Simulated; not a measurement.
# Ba4Bi4Zn2, RPBE: a self-consistent calculation at fixed positions

Program: an electronic-structure code (development build), plane waves with its own PAW datasets. The cell is disordered. It was generated, and needn't be a real material.

## Input

Lengths are in Å, energies in eV and positions fractional. Keys for the starting density, mixing and convergence are left out.

```yaml
crystal:
  lattice:
    - [6.498736, 0.722902, 0.50154]
    - [0.572625, 7.449081, 0.104657]
    - [0.399384, 1.115783, 8.005389]
  atoms:
    - { symbol: Ba, position: [0.550376, 0.362832, 0.121855] }
    - { symbol: Ba, position: [0.392143, 0.479029, 0.584578] }
    - { symbol: Ba, position: [0.33208, 0.888606, 0.078775] }
    - { symbol: Ba, position: [0.558932, 0.968039, 0.50027] }
    - { symbol: Bi, position: [0.058837, 0.104744, 0.696918] }
    - { symbol: Bi, position: [0.854094, 0.574425, 0.686556] }
    - { symbol: Bi, position: [0.987816, 0.179076, 0.32848] }
    - { symbol: Bi, position: [0.091615, 0.342266, 0.96406] }
    - { symbol: Zn, position: [0.821256, 0.968957, 0.004855] }
    - { symbol: Zn, position: [0.980803, 0.652133, 0.324226] }
kpoints:
  mp_grid: { grid: [3, 3, 3], shift: [0.5, 0.0, 0.5] }
magnetization:
  spin_polarized: false
scf:
  occupations: { method: fermi_dirac }
  lower_state_search: "off"
hamiltonian:
  pseudopotentials: { kind: paw }
  xc: rpbe
basis:
  ecutwfc: 420
```

## Result

- Free energy: -80135.7038 eV per cell, -8013.5704 eV per atom (its zero depends on the PAW datasets)
- Energy extrapolated to zero smearing: -80135.5897 eV per cell
- Valence electrons: 124
- k-points at the start of the run: 14
- Spin: not polarised

Electrons near each atom are the smooth valence density's integral over a sphere (radii in Å: Ba 1.40, Bi 1.40, Zn 1.40). The spheres may overlap, only waves up to 11 Å⁻¹ are summed, and the values aren't ionic charges.

| Atom | Electrons |
|---|---|
| Ba 1 | 7.39 |
| Ba 2 | 7.39 |
| Ba 3 | 7.39 |
| Ba 4 | 7.39 |
| Bi 5 | 12.88 |
| Bi 6 | 12.90 |
| Bi 7 | 12.89 |
| Bi 8 | 12.93 |
| Zn 9 | 10.98 |
| Zn 10 | 10.93 |

Long-wave Fourier components of the smooth valence density, as its integral over the cell times exp(-iG·r), in electrons:

| h k l | d, Å | Re | Im |
|---|---|---|---|
| 0 0 1 | 7.942 | 1.14 | 0.45 |
| 0 1 0 | 7.275 | 2.42 | -14.2 |
| 1 0 0 | 6.400 | 35.3 | 4.60 |
| 0 1 1 | 5.759 | 7.16 | -11.8 |
| 1 0 1 | 5.287 | 0.48 | 0.21 |
| 1 1 0 | 5.267 | -9.10 | -9.66 |
| 0 1 -1 | 5.042 | 4.42 | -2.13 |
| 1 1 1 | 4.832 | 12.4 | -3.36 |
| 1 0 -1 | 4.727 | 0.69 | -4.42 |
| 1 -1 0 | 4.447 | 10.5 | 11.3 |
| 1 1 -1 | 4.050 | -8.18 | 10.6 |
| 0 0 2 | 3.971 | 2.73 | -7.41 |
| 1 -1 -1 | 3.883 | 1.40 | -1.35 |
| 1 -1 1 | 3.877 | 1.20 | 21.0 |

This state isn't known to be the ground state.
